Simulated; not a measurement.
# FI2O2, BLYP: a self-consistent calculation at fixed positions

Program: an electronic-structure code (development build), plane waves with its own PAW datasets. The cell is a known structure type with other elements put in, at an estimated volume. It was generated, and needn't be a real material.

## Input

Lengths are in Å, energies in eV and positions fractional. Keys for the starting density, mixing and convergence are left out.

```yaml
crystal:
  lattice:
    - [0.0, 3.847823, 0.0]
    - [3.69361, 0.0, 0.0]
    - [1.846805, 1.923911, -8.192623]
  atoms:
    - { symbol: F, position: [0.0, 0.0, 0.0] }
    - { symbol: I, position: [0.16072, 0.16072, 0.67856] }
    - { symbol: I, position: [0.83928, 0.83928, 0.32144] }
    - { symbol: O, position: [0.5, 0.0, 0.0] }
    - { symbol: O, position: [0.0, 0.5, 0.0] }
kpoints:
  mp_grid: { grid: [5, 5, 3], shift: [0.0, 0.0, 0.5] }
magnetization:
  spin_polarized: false
scf:
  occupations: { method: gaussian, width: 0.023 }
  lower_state_search: "off"
hamiltonian:
  pseudopotentials: { kind: paw }
  xc: blyp
basis:
  ecutwfc: 420
```

## Result

- Free energy: -16996.0577 eV per cell, -3399.2115 eV per atom (its zero depends on the PAW datasets)
- Energy extrapolated to zero smearing: -16996.0547 eV per cell
- Valence electrons: 53
- k-points at the start of the run: 38
- Spin: not polarised

Electrons near each atom are the smooth valence density's integral over a sphere (radii in Å: F 0.96, I 1.40, O 0.95). The spheres may overlap, only waves up to 11 Å⁻¹ are summed, and the values aren't ionic charges.

| Atom | Electrons |
|---|---|
| F 1 | 6.51 |
| I 2 | 14.80 |
| I 3 | 14.80 |
| O 4 | 5.16 |
| O 5 | 5.17 |

Long-wave Fourier components of the smooth valence density, as its integral over the cell times exp(-iG·r), in electrons:

| h k l | d, Å | Re | Im |
|---|---|---|---|
| 0 0 1 | 8.193 | 4.77 | 0.00 |
| 0 0 2 | 4.096 | 0.53 | 0.00 |
| 1 0 0 | 3.746 | 18.2 | 0.00 |
| 1 0 1 | 3.746 | 18.2 | 0.00 |
| 0 1 0 | 3.603 | 17.8 | 0.00 |
| 0 1 1 | 3.603 | 17.8 | 0.00 |
| 1 0 2 | 3.146 | -15.4 | 0.00 |
| 1 0 -1 | 3.146 | -15.4 | 0.00 |
| 0 1 2 | 3.060 | -15.0 | 0.00 |
| 0 1 -1 | 3.060 | -15.0 | 0.00 |
| 0 0 3 | 2.731 | 30.9 | 0.00 |
| 1 -1 0 | 2.665 | 15.0 | 0.00 |
| 1 1 1 | 2.665 | 15.0 | 0.00 |
| 1 -1 -1 | 2.534 | -10.1 | 0.00 |

This state isn't known to be the ground state.
